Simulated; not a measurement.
# V2Ge2Er, PBE: a self-consistent calculation at fixed positions

Program: an electronic-structure code (development build), plane waves with its own PAW datasets. The cell is a known structure type with other elements put in, then strained and with its atoms displaced. It was generated, and needn't be a real material.

## Input

Lengths are in Å, energies in eV and positions fractional. Keys for the starting density, mixing and convergence are left out.

```yaml
crystal:
  lattice:
    - [-0.005304, 3.813327, 0.050288]
    - [3.886379, -0.005304, 0.002149]
    - [1.937691, 1.837398, -5.000011]
  atoms:
    - { symbol: V, position: [0.741918, 0.288035, 0.499819] }
    - { symbol: V, position: [0.267946, 0.775773, 0.482135] }
    - { symbol: Ge, position: [0.369377, 0.416312, 0.270922] }
    - { symbol: Ge, position: [0.636783, 0.616969, 0.741776] }
    - { symbol: Er, position: [0.010394, 0.012454, 0.004077] }
kpoints:
  mp_grid: { grid: [5, 5, 4], shift: [0.0, 0.0, 0.5] }
magnetization:
  spin_polarized: false
scf:
  occupations: { method: fermi_dirac }
  lower_state_search: "off"
hamiltonian:
  pseudopotentials: { kind: paw }
  xc: pbe
basis:
  ecutwfc: 420
```

## Result

- Free energy: -26499.6378 eV per cell, -5299.9276 eV per atom (its zero depends on the PAW datasets)
- Energy extrapolated to zero smearing: -26499.3467 eV per cell
- Valence electrons: 76
- k-points at the start of the run: 50
- Spin: not polarised

Electrons near each atom are the smooth valence density's integral over a sphere (radii in Å: V 1.40, Ge 1.40, Er 1.40). The spheres may overlap, only waves up to 11 Å⁻¹ are summed, and the values aren't ionic charges.

| Atom | Electrons |
|---|---|
| V 1 | 13.10 |
| V 2 | 13.06 |
| Ge 3 | 14.10 |
| Ge 4 | 13.85 |
| Er 5 | 20.15 |

Long-wave Fourier components of the smooth valence density, as its integral over the cell times exp(-iG·r), in electrons:

| h k l | d, Å | Re | Im |
|---|---|---|---|
| 0 0 1 | 5.025 | -5.55 | -1.63 |
| 0 1 0 | 3.626 | -1.78 | 0.69 |
| 0 1 1 | 3.623 | 7.10 | -0.36 |
| 1 0 0 | 3.596 | 0.32 | -0.74 |
| 1 0 1 | 3.534 | 2.08 | -0.59 |
| 1 -1 0 | 2.725 | 16.2 | -0.92 |
| 1 1 1 | 2.718 | 15.8 | -2.52 |
| 1 0 -1 | 2.550 | 29.1 | -0.41 |
| 0 1 -1 | 2.539 | 24.3 | -1.37 |
| 0 1 2 | 2.536 | 26.1 | -4.37 |
| 0 0 2 | 2.513 | 9.90 | 2.36 |
| 1 0 2 | 2.484 | 26.6 | -2.80 |
| 1 -1 -1 | 2.414 | 20.9 | 1.40 |
| 1 1 0 | 2.410 | 27.4 | -5.16 |

This state isn't known to be the ground state.
